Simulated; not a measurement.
# Sc2Sn2Fe4Ag2N4, a composed functional: a self-consistent calculation at fixed positions

Program: an electronic-structure code (development build), plane waves with its own PAW datasets. The cell is a stack of two films. It was generated, and needn't be a real material.

## Input

Lengths are in Å, energies in eV and positions fractional. Keys for the starting density, mixing and convergence are left out.

```yaml
crystal:
  lattice:
    - [4.052588, -0.046658, -0.11962]
    - [1.985887, 3.44022, 0.019314]
    - [-0.416523, 0.318134, 14.713287]
  atoms:
    - { symbol: Sc, position: [0.074085, 0.245819, 0.043586] }
    - { symbol: Sc, position: [0.404619, 0.605877, 0.319672] }
    - { symbol: Sn, position: [0.77733, 0.916049, 0.179622] }
    - { symbol: Sn, position: [0.08969, 0.216034, 0.461762] }
    - { symbol: Fe, position: [0.061403, 0.275542, 0.252145], spin: 4.0 }
    - { symbol: Fe, position: [0.423706, 0.567878, 0.541462], spin: 4.0 }
    - { symbol: Fe, position: [0.377026, 0.596281, 0.108885], spin: 4.0 }
    - { symbol: Fe, position: [0.729536, 0.911402, 0.400456], spin: 4.0 }
    - { symbol: Ag, position: [0.992643, 0.330197, 0.687513] }
    - { symbol: Ag, position: [0.296907, 0.664997, 0.868635] }
    - { symbol: "N", position: [0.252835, 0.694268, 0.719459] }
    - { symbol: "N", position: [0.559912, 0.044622, 0.913631] }
    - { symbol: "N", position: [0.567801, 0.066092, 0.625213] }
    - { symbol: "N", position: [0.962177, 0.375044, 0.821456] }
kpoints:
  mp_grid: { grid: [5, 5, 2], shift: [0.0, 0.5, 0.5] }
magnetization:
  spin_polarized: true
scf:
  occupations: { method: cold, width: 0.0121 }
hamiltonian:
  pseudopotentials: { kind: paw }
  xc:
    exchange: { pbe: { weight: 1.0, kappa: 0.526, mu: 0.1984 } }
    correlation: pbesol
basis:
  ecutwfc: 420
```

## Result

- Free energy: -50838.6174 eV per cell, -3631.3298 eV per atom (its zero depends on the PAW datasets)
- Energy extrapolated to zero smearing: -50838.6174 eV per cell
- Valence electrons: 172
- k-points at the start of the run: 25
- Spin: collinear
- Total spin moment of the cell: about 5.0 μB

Electrons near each atom are the smooth valence density's integral over a sphere (radii in Å: Sc 1.40, Sn 1.40, Fe 1.40, Ag 1.40, N 1.02). The spheres may overlap, only waves up to 11 Å⁻¹ are summed, and the values aren't ionic charges. The spin moments are the program's own, from other spheres that don't overlap.

| Atom | Electrons | Spin moment, μB |
|---|---|---|
| Sc 1 | 9.69 | -0.05 |
| Sc 2 | 10.03 | -0.15 |
| Sn 3 | 12.75 | -0.02 |
| Sn 4 | 12.66 | -0.04 |
| Fe 5 | 16.00 | 0.42 |
| Fe 6 | 15.44 | 2.48 |
| Fe 7 | 15.98 | 1.06 |
| Fe 8 | 15.92 | 1.20 |
| Ag 9 | 18.21 | -0.03 |
| Ag 10 | 18.05 | 0.00 |
| N 11 | 4.41 | -0.38 |
| N 12 | 4.36 | 0.39 |
| N 13 | 4.40 | 0.07 |
| N 14 | 4.44 | -0.05 |

Long-wave Fourier components of the smooth valence density, as its integral over the cell times exp(-iG·r), in electrons:

| h k l | d, Å | Re | Im |
|---|---|---|---|
| 0 0 1 | 14.684 | -10.2 | -12.8 |
| 0 0 2 | 7.342 | -8.04 | -2.48 |
| 0 0 3 | 4.895 | -13.3 | -4.23 |
| 0 0 4 | 3.671 | -15.4 | 8.37 |
| 1 0 0 | 3.526 | 6.36 | -22.3 |
| 1 0 -1 | 3.486 | -11.5 | -13.3 |
| 1 1 0 | 3.462 | 11.4 | -11.0 |
| 0 1 0 | 3.460 | -18.9 | -2.32 |
| 0 1 1 | 3.401 | -2.20 | -5.22 |
| 1 1 -1 | 3.390 | 1.83 | -2.31 |
| 1 0 1 | 3.374 | 10.4 | -10.6 |
| 1 1 1 | 3.349 | 15.9 | 11.6 |
| 0 1 -1 | 3.336 | -5.57 | 21.6 |
| 1 0 -2 | 3.272 | -20.3 | -1.08 |

This state isn't known to be the ground state.
